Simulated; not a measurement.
# V2O4, PBE +U: a self-consistent calculation at fixed positions

Program: an electronic-structure code (development build), plane waves with its own PAW datasets. The cell is a known structure type with other elements put in, at an estimated volume. It was generated, and needn't be a real material.

## Input

Lengths are in Å, energies in eV and positions fractional. Keys for the starting density, mixing and convergence are left out.

```yaml
crystal:
  lattice:
    - [4.68420732, 0.0, 0.0]
    - [0.0, 4.68420732, 0.0]
    - [0.0, 0.0, 3.07917154]
  atoms:
    - { symbol: V, position: [0.0, 0.0, 0.0], spin: 2.0 }
    - { symbol: V, position: [0.5, 0.5, 0.5], spin: 2.0 }
    - { symbol: O, position: [0.304, 0.304, 0.0] }
    - { symbol: O, position: [0.696, 0.696, 0.0] }
    - { symbol: O, position: [0.804, 0.196, 0.5] }
    - { symbol: O, position: [0.196, 0.804, 0.5] }
kpoints:
  mp_grid: { grid: [4, 4, 6], shift: [0.5, 0.5, 0.0] }
magnetization:
  spin_polarized: true
scf:
  occupations: { method: gaussian, width: 0.0617 }
hamiltonian:
  pseudopotentials: { kind: paw }
  xc: pbe
  hubbard:
    sites: [{ species: V, l: d, u_eff: 4.14 }]
    projectors: all-electron-ortho-atomic
basis:
  ecutwfc: 420
```

## Result

- Free energy: -8091.1941 eV per cell, -1348.5324 eV per atom (its zero depends on the PAW datasets)
- Energy extrapolated to zero smearing: -8091.1941 eV per cell
- Valence electrons: 50
- k-points at the start of the run: 12
- Spin: collinear
- Total spin moment of the cell: about 2.0 μB

Electrons near each atom are the smooth valence density's integral over a sphere (radii in Å: V 1.40, O 0.95). The spheres may overlap, only waves up to 11 Å⁻¹ are summed, and the values aren't ionic charges. The spin moments are the program's own, from other spheres that don't overlap.

| Atom | Electrons | Spin moment, μB |
|---|---|---|
| V 1 | 12.52 | 0.96 |
| V 2 | 12.52 | 0.96 |
| O 3 | 5.68 | -0.09 |
| O 4 | 5.68 | -0.09 |
| O 5 | 5.68 | -0.09 |
| O 6 | 5.68 | -0.09 |

Long-wave Fourier components of the smooth valence density, as its integral over the cell times exp(-iG·r), in electrons:

| h k l | d, Å | Re | Im |
|---|---|---|---|
| 1 1 0 | 3.312 | 19.3 | 0.00 |
| 1 -1 0 | 3.312 | 19.3 | 0.00 |
| 0 1 1 | 2.573 | 9.04 | 0.00 |
| 0 1 -1 | 2.573 | 9.04 | 0.00 |
| 1 0 1 | 2.573 | 9.04 | 0.00 |
| 1 0 -1 | 2.573 | 9.04 | 0.00 |
| 0 2 0 | 2.342 | 2.01 | 0.00 |
| 2 0 0 | 2.342 | 2.01 | 0.00 |
| 1 1 1 | 2.255 | -12.4 | 0.00 |
| 1 1 -1 | 2.255 | -12.4 | 0.00 |
| 1 -1 1 | 2.255 | 12.4 | 0.00 |
| 1 -1 -1 | 2.255 | 12.4 | 0.00 |
| 1 2 0 | 2.095 | 7.77 | 0.00 |
| 1 -2 0 | 2.095 | -7.77 | 0.00 |

This state isn't known to be the ground state.
